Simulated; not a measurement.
# ReSr2O6Ca, LDA: a self-consistent calculation at fixed positions

Program: an electronic-structure code (development build), plane waves with its own PAW datasets. The cell is a known structure type with other elements put in, at an estimated volume. It was generated, and needn't be a real material.

## Input

Lengths are in Å, energies in eV and positions fractional. Keys for the starting density, mixing and convergence are left out.

```yaml
crystal:
  lattice:
    - [0.0, 5.775922, 0.0]
    - [5.775922, 0.0, 0.0]
    - [2.887961, 2.887961, -4.102148]
  atoms:
    - { symbol: Re, position: [0.0, 0.0, 0.0] }
    - { symbol: Sr, position: [0.75, 0.25, 0.5] }
    - { symbol: Sr, position: [0.25, 0.75, 0.5] }
    - { symbol: O, position: [0.257, 0.212, 0.0] }
    - { symbol: O, position: [0.212, 0.743, 0.0] }
    - { symbol: O, position: [0.743, 0.788, 0.0] }
    - { symbol: O, position: [0.788, 0.257, 0.0] }
    - { symbol: O, position: [0.231, 0.231, 0.538] }
    - { symbol: O, position: [0.769, 0.769, 0.462] }
    - { symbol: Ca, position: [0.5, 0.5, 0.0] }
kpoints:
  mp_grid: { grid: [4, 4, 5], shift: [0.5, 0.5, 0.5] }
magnetization:
  spin_polarized: false
scf:
  occupations: { method: gaussian, width: 0.0338 }
  lower_state_search: "off"
hamiltonian:
  pseudopotentials: { kind: paw }
  xc: lda
basis:
  ecutwfc: 420
```

## Result

- Free energy: -22611.2966 eV per cell, -2261.1297 eV per atom (its zero depends on the PAW datasets)
- Energy extrapolated to zero smearing: -22611.2961 eV per cell
- Valence electrons: 81
- k-points at the start of the run: 40
- Spin: not polarised

Electrons near each atom are the smooth valence density's integral over a sphere (radii in Å: Re 1.40, Sr 1.40, O 0.95, Ca 1.40). The spheres may overlap, only waves up to 11 Å⁻¹ are summed, and the values aren't ionic charges.

| Atom | Electrons |
|---|---|
| Re 1 | 14.80 |
| Sr 2 | 7.97 |
| Sr 3 | 7.97 |
| O 4 | 5.70 |
| O 5 | 5.70 |
| O 6 | 5.70 |
| O 7 | 5.70 |
| O 8 | 5.71 |
| O 9 | 5.71 |
| Ca 10 | 9.11 |

Long-wave Fourier components of the smooth valence density, as its integral over the cell times exp(-iG·r), in electrons:

| h k l | d, Å | Re | Im |
|---|---|---|---|
| 0 1 0 | 4.723 | 6.93 | 0.00 |
| 0 1 1 | 4.723 | 6.93 | 0.00 |
| 1 0 0 | 4.723 | 6.93 | 0.00 |
| 1 0 1 | 4.723 | 6.93 | 0.00 |
| 0 0 1 | 4.102 | 15.8 | 0.00 |
| 1 1 1 | 4.084 | 15.2 | 0.00 |
| 1 -1 0 | 4.084 | 15.2 | 0.00 |
| 1 1 0 | 2.894 | 13.3 | 0.00 |
| 1 1 2 | 2.894 | 13.3 | 0.00 |
| 1 -1 1 | 2.894 | 13.3 | 0.00 |
| 1 -1 -1 | 2.894 | 13.3 | 0.00 |
| 0 2 1 | 2.888 | 14.2 | 0.00 |
| 2 0 1 | 2.888 | 14.2 | 0.00 |
| 0 1 2 | 2.472 | 0.39 | 0.00 |

This state isn't known to be the ground state.
